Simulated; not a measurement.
# La3In, PBE: a self-consistent calculation at fixed positions

Program: an electronic-structure code (development build), plane waves with its own PAW datasets. The cell matches entry 1538828 of the Crystallography Open Database, at 1.033 times its volume per atom.

## Input

Lengths are in Å, energies in eV and positions fractional. Keys for the starting density, mixing and convergence are left out.

```yaml
crystal:
  lattice:
    - [5.141279, 0.0, 0.0]
    - [0.0, 5.141279, 0.0]
    - [0.0, 0.0, 5.141279]
  atoms:
    - { symbol: La, position: [0.0, 0.5, 0.5] }
    - { symbol: La, position: [0.5, 0.0, 0.5] }
    - { symbol: La, position: [0.5, 0.5, 0.0] }
    - { symbol: In, position: [0.0, 0.0, 0.0] }
kpoints:
  mp_grid: { grid: [4, 4, 4], shift: [0.5, 0.5, 0.5] }
magnetization:
  spin_polarized: false
scf:
  occupations: { method: fermi_dirac }
  lower_state_search: "off"
hamiltonian:
  pseudopotentials: { kind: paw }
  xc: pbe
basis:
  ecutwfc: 420
```

## Result

- Free energy: -24349.4402 eV per cell, -6087.3600 eV per atom (its zero depends on the PAW datasets)
- Energy extrapolated to zero smearing: -24349.3467 eV per cell
- Valence electrons: 46
- k-points at the start of the run: 4
- Spin: not polarised

Electrons near each atom are the smooth valence density's integral over a sphere (radii in Å: La 1.40, In 1.40). The spheres may overlap, only waves up to 11 Å⁻¹ are summed, and the values aren't ionic charges.

| Atom | Electrons |
|---|---|
| La 1 | 8.26 |
| La 2 | 8.26 |
| La 3 | 8.26 |
| In 4 | 11.44 |

Long-wave Fourier components of the smooth valence density, as its integral over the cell times exp(-iG·r), in electrons:

| h k l | d, Å | Re | Im |
|---|---|---|---|
| 0 0 1 | 5.141 | 3.12 | 0.00 |
| 0 1 0 | 5.141 | 3.12 | 0.00 |
| 1 0 0 | 5.141 | 3.12 | 0.00 |
| 0 1 1 | 3.635 | 3.60 | 0.00 |
| 0 1 -1 | 3.635 | 3.60 | 0.00 |
| 1 0 1 | 3.635 | 3.60 | 0.00 |
| 1 0 -1 | 3.635 | 3.60 | 0.00 |
| 1 1 0 | 3.635 | 3.60 | 0.00 |
| 1 -1 0 | 3.635 | 3.60 | 0.00 |
| 1 1 1 | 2.968 | 19.1 | 0.00 |
| 1 1 -1 | 2.968 | 19.1 | 0.00 |
| 1 -1 1 | 2.968 | 19.1 | 0.00 |
| 1 -1 -1 | 2.968 | 19.1 | 0.00 |
| 0 0 2 | 2.571 | 15.2 | 0.00 |

This state isn't known to be the ground state.
